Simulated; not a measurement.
# BrFeRb2F6, LDA: a self-consistent calculation at fixed positions

Program: an electronic-structure code (development build), plane waves with its own PAW datasets. The cell is a known structure type with other elements put in, at an estimated volume. It was generated, and needn't be a real material.

## Input

Lengths are in Å, energies in eV and positions fractional. Keys for the starting density, mixing and convergence are left out.

```yaml
crystal:
  lattice:
    - [0.0, 4.28104124, 4.28104124]
    - [4.28104124, 0.0, 4.28104124]
    - [4.28104124, 4.28104124, 0.0]
  atoms:
    - { symbol: Br, position: [0.5, 0.5, 0.5] }
    - { symbol: Fe, position: [0.0, 0.0, 0.0] }
    - { symbol: Rb, position: [0.25, 0.25, 0.25] }
    - { symbol: Rb, position: [0.75, 0.75, 0.75] }
    - { symbol: F, position: [0.766, 0.234, 0.234] }
    - { symbol: F, position: [0.234, 0.766, 0.234] }
    - { symbol: F, position: [0.234, 0.766, 0.766] }
    - { symbol: F, position: [0.766, 0.234, 0.766] }
    - { symbol: F, position: [0.234, 0.234, 0.766] }
    - { symbol: F, position: [0.766, 0.766, 0.234] }
kpoints:
  mp_grid: { grid: [4, 4, 4], shift: [0.0, 0.0, 0.0] }
magnetization:
  spin_polarized: false
scf:
  occupations: { method: fermi_dirac }
  lower_state_search: "off"
hamiltonian:
  pseudopotentials: { kind: paw }
  xc: lda
basis:
  ecutwfc: 420
```

## Result

- Free energy: -18218.6837 eV per cell, -1821.8684 eV per atom (its zero depends on the PAW datasets)
- Energy extrapolated to zero smearing: -18218.4916 eV per cell
- Valence electrons: 83
- k-points at the start of the run: 8
- Spin: not polarised

Electrons near each atom are the smooth valence density's integral over a sphere (radii in Å: Br 1.40, Fe 1.40, Rb 1.40, F 0.96). The spheres may overlap, only waves up to 11 Å⁻¹ are summed, and the values aren't ionic charges.

| Atom | Electrons |
|---|---|
| Br 1 | 5.88 |
| Fe 2 | 15.86 |
| Rb 3 | 7.46 |
| Rb 4 | 7.46 |
| F 5 | 6.63 |
| F 6 | 6.63 |
| F 7 | 6.63 |
| F 8 | 6.63 |
| F 9 | 6.63 |
| F 10 | 6.63 |

Long-wave Fourier components of the smooth valence density, as its integral over the cell times exp(-iG·r), in electrons:

| h k l | d, Å | Re | Im |
|---|---|---|---|
| 0 0 1 | 4.943 | 12.7 | 0.00 |
| 0 1 0 | 4.943 | 12.7 | 0.00 |
| 1 0 0 | 4.943 | 12.7 | 0.00 |
| 1 1 1 | 4.943 | 12.7 | 0.00 |
| 0 1 1 | 4.281 | 18.4 | 0.00 |
| 1 0 1 | 4.281 | 18.4 | 0.00 |
| 1 1 0 | 4.281 | 18.4 | 0.00 |
| 0 1 -1 | 3.027 | 12.0 | 0.00 |
| 1 0 -1 | 3.027 | 12.0 | 0.00 |
| 1 1 2 | 3.027 | 12.0 | 0.00 |
| 1 2 1 | 3.027 | 12.0 | 0.00 |
| 1 -1 0 | 3.027 | 12.0 | 0.00 |
| 2 1 1 | 3.027 | 12.0 | 0.00 |
| 0 1 2 | 2.582 | 7.35 | 0.00 |

This state isn't known to be the ground state.
